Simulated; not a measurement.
# TlInF4, r2SCAN: a self-consistent calculation at fixed positions

Program: an electronic-structure code (development build), plane waves with its own PAW datasets. The cell is a known structure type with other elements put in, then strained and with its atoms displaced. It was generated, and needn't be a real material.

## Input

Lengths are in Å, energies in eV and positions fractional. Keys for the starting density, mixing and convergence are left out.

```yaml
crystal:
  lattice:
    - [3.829168, 0.018805, 0.019695]
    - [0.018805, 3.88394, -0.011289]
    - [0.034673, -0.019874, 6.713429]
  atoms:
    - { symbol: Tl, position: [0.001938, 0.996211, 0.994869] }
    - { symbol: In, position: [0.492252, 0.504496, 0.499875] }
    - { symbol: F, position: [0.482718, 0.001577, 0.491405] }
    - { symbol: F, position: [0.011746, 0.511193, 0.494656] }
    - { symbol: F, position: [0.484861, 0.511748, 0.207102] }
    - { symbol: F, position: [0.503387, 0.502844, 0.792903] }
kpoints:
  mp_grid: { grid: [5, 5, 3], shift: [0.5, 0.5, 0.5] }
magnetization:
  spin_polarized: false
scf:
  occupations: { method: fermi_dirac }
  lower_state_search: "off"
hamiltonian:
  pseudopotentials: { kind: paw }
  xc: r2scan
basis:
  ecutwfc: 500
```

## Result

- Free energy: -20311.6868 eV per cell, -3385.2811 eV per atom (its zero depends on the PAW datasets)
- Energy extrapolated to zero smearing: -20311.6868 eV per cell
- Valence electrons: 54
- k-points at the start of the run: 38
- Spin: not polarised

Electrons near each atom are the smooth valence density's integral over a sphere (radii in Å: Tl 1.40, In 1.40, F 0.96). The spheres may overlap, only waves up to 11 Å⁻¹ are summed, and the values aren't ionic charges.

| Atom | Electrons |
|---|---|
| Tl 1 | 11.07 |
| In 2 | 12.58 |
| F 3 | 6.87 |
| F 4 | 6.90 |
| F 5 | 6.75 |
| F 6 | 6.75 |

Long-wave Fourier components of the smooth valence density, as its integral over the cell times exp(-iG·r), in electrons:

| h k l | d, Å | Re | Im |
|---|---|---|---|
| 0 0 1 | 6.713 | -9.94 | -0.26 |
| 0 1 0 | 3.884 | -12.7 | 1.39 |
| 1 0 0 | 3.829 | -12.6 | -2.10 |
| 0 1 -1 | 3.370 | 12.4 | -0.39 |
| 0 0 2 | 3.357 | 17.4 | 1.53 |
| 0 1 1 | 3.353 | 13.0 | -0.14 |
| 1 0 1 | 3.341 | 11.9 | 1.60 |
| 1 0 -1 | 3.311 | 13.3 | 0.89 |
| 1 1 0 | 2.740 | 13.3 | 0.35 |
| 1 -1 0 | 2.713 | 13.1 | 0.57 |
| 0 1 -2 | 2.547 | 7.71 | -0.35 |
| 1 1 1 | 2.540 | 12.1 | 0.30 |
| 1 0 2 | 2.537 | 7.63 | -0.81 |
| 1 1 -1 | 2.534 | 11.5 | -0.93 |

This state isn't known to be the ground state.
